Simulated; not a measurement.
# Mg4Gd2, PBE: a self-consistent calculation at fixed positions

Program: an electronic-structure code (development build), plane waves with its own PAW datasets. The cell is strained, with displaced atoms. It was generated, and needn't be a real material.

## Input

Lengths are in Å, energies in eV and positions fractional. Keys for the starting density, mixing and convergence are left out.

```yaml
crystal:
  lattice:
    - [-0.006911, 4.274532, 4.431289]
    - [4.259978, 0.0758, 4.348578]
    - [4.340471, 4.272315, -0.004693]
  atoms:
    - { symbol: Mg, position: [0.529693, 0.589109, 0.717017] }
    - { symbol: Mg, position: [0.218077, 0.604185, 0.585219] }
    - { symbol: Mg, position: [0.722038, 0.661604, 0.058154] }
    - { symbol: Mg, position: [0.595461, 0.110565, 0.670397] }
    - { symbol: Gd, position: [0.981062, 0.020332, 0.034788] }
    - { symbol: Gd, position: [0.209152, 0.232384, 0.304421] }
kpoints:
  mp_grid: { grid: [4, 4, 4], shift: [0.0, 0.0, 0.0] }
magnetization:
  spin_polarized: false
scf:
  occupations: { method: fermi_dirac }
  lower_state_search: "off"
hamiltonian:
  pseudopotentials: { kind: paw }
  xc: pbe
basis:
  ecutwfc: 420
```

## Result

- Free energy: -26344.6311 eV per cell, -4390.7719 eV per atom (its zero depends on the PAW datasets)
- Energy extrapolated to zero smearing: -26343.7322 eV per cell
- Valence electrons: 76
- k-points at the start of the run: 36
- Spin: not polarised

Electrons near each atom are the smooth valence density's integral over a sphere (radii in Å: Mg 1.40, Gd 1.40). The spheres may overlap, only waves up to 11 Å⁻¹ are summed, and the values aren't ionic charges.

| Atom | Electrons |
|---|---|
| Mg 1 | 9.02 |
| Mg 2 | 9.05 |
| Mg 3 | 8.97 |
| Mg 4 | 9.01 |
| Gd 5 | 15.80 |
| Gd 6 | 15.82 |

Long-wave Fourier components of the smooth valence density, as its integral over the cell times exp(-iG·r), in electrons:

| h k l | d, Å | Re | Im |
|---|---|---|---|
| 1 0 0 | 5.009 | 2.60 | -5.75 |
| 0 0 1 | 5.007 | 3.97 | 0.62 |
| 1 1 1 | 5.001 | -3.33 | 4.70 |
| 0 1 0 | 4.884 | 3.75 | -4.44 |
| 1 1 0 | 4.391 | 2.19 | -0.73 |
| 0 1 1 | 4.303 | -0.19 | -0.69 |
| 1 0 1 | 4.234 | 3.59 | -0.75 |
| 1 0 -1 | 3.105 | 19.7 | 31.1 |
| 2 1 1 | 3.076 | 21.9 | -3.32 |
| 1 1 2 | 3.045 | 19.7 | -7.30 |
| 1 2 1 | 3.042 | 19.8 | -10.9 |
| 0 1 -1 | 3.021 | 19.7 | 11.5 |
| 1 -1 0 | 2.992 | 21.3 | 8.00 |
| 2 1 0 | 2.658 | 9.49 | 1.99 |

This state isn't known to be the ground state.
